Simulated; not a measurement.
# F2Sn4Rh6, a composed functional: a self-consistent calculation at fixed positions

Program: an electronic-structure code (development build), plane waves with its own PAW datasets. The cell is a crystal's, with a point defect. It was generated, and needn't be a real material.

## Input

Lengths are in Å, energies in eV and positions fractional. Keys for the starting density, mixing and convergence are left out.

```yaml
crystal:
  lattice:
    - [3.179236, 5.772875, -0.037462]
    - [-3.245065, 5.810882, -0.071331]
    - [0.028827, -0.053461, 5.605095]
  atoms:
    - { symbol: F, position: [0.031367, 0.968447, 0.541914] }
    - { symbol: Sn, position: [0.967786, 0.640149, 0.985216] }
    - { symbol: Sn, position: [0.640123, 0.371976, 0.034772] }
    - { symbol: Sn, position: [0.433879, 0.982978, 0.034536] }
    - { symbol: F, position: [0.998569, 0.002864, 0.027915] }
    - { symbol: Sn, position: [0.682865, 0.641377, 0.446237] }
    - { symbol: Rh, position: [0.210401, 0.765371, 0.269516] }
    - { symbol: Rh, position: [0.753038, 0.998379, 0.706382] }
    - { symbol: Rh, position: [0.983406, 0.276748, 0.274782] }
    - { symbol: Rh, position: [0.217689, 0.793641, 0.735283] }
    - { symbol: Rh, position: [0.75366, 0.026916, 0.234188] }
    - { symbol: Rh, position: [0.995447, 0.268325, 0.767972] }
kpoints:
  mp_grid: { grid: [3, 3, 3], shift: [0.5, 0.5, 0.5] }
magnetization:
  spin_polarized: false
scf:
  occupations: { method: gaussian, width: 0.065 }
  lower_state_search: "off"
hamiltonian:
  pseudopotentials: { kind: paw }
  xc: { exchange: { b88: 0.65, rpw86: 0.35 }, correlation: lyp }
basis:
  ecutwfc: 420
```

## Result

- Free energy: -64371.3348 eV per cell, -5364.2779 eV per atom (its zero depends on the PAW datasets)
- Energy extrapolated to zero smearing: -64371.3272 eV per cell
- Valence electrons: 172
- k-points at the start of the run: 14
- Spin: not polarised

Electrons near each atom are the smooth valence density's integral over a sphere (radii in Å: F 0.96, Sn 1.40, Rh 1.40). The spheres may overlap, only waves up to 11 Å⁻¹ are summed, and the values aren't ionic charges.

| Atom | Electrons |
|---|---|
| F 1 | 7.23 |
| Sn 2 | 12.52 |
| Sn 3 | 12.73 |
| Sn 4 | 12.38 |
| F 5 | 6.95 |
| Sn 6 | 12.42 |
| Rh 7 | 16.62 |
| Rh 8 | 16.48 |
| Rh 9 | 16.62 |
| Rh 10 | 17.55 |
| Rh 11 | 16.91 |
| Rh 12 | 16.39 |

Long-wave Fourier components of the smooth valence density, as its integral over the cell times exp(-iG·r), in electrons:

| h k l | d, Å | Re | Im |
|---|---|---|---|
| 1 1 0 | 5.791 | 30.1 | -8.89 |
| 0 1 0 | 5.645 | 31.8 | 9.23 |
| 0 0 1 | 5.604 | 17.1 | -7.58 |
| 1 0 0 | 5.590 | 37.8 | 18.8 |
| 1 1 -1 | 4.066 | -2.90 | 8.79 |
| 0 1 -1 | 4.014 | 1.98 | -13.4 |
| 1 1 1 | 3.990 | -6.22 | 5.51 |
| 1 0 -1 | 3.958 | -7.77 | -7.05 |
| 1 0 1 | 3.958 | 3.15 | 4.10 |
| 0 1 1 | 3.941 | -1.16 | -5.24 |
| 1 2 0 | 3.326 | -9.57 | 33.0 |
| 2 1 0 | 3.292 | -5.07 | -25.6 |
| 1 -1 0 | 3.212 | -21.5 | 12.8 |
| 2 2 0 | 2.895 | -1.56 | 12.9 |

This state isn't known to be the ground state.
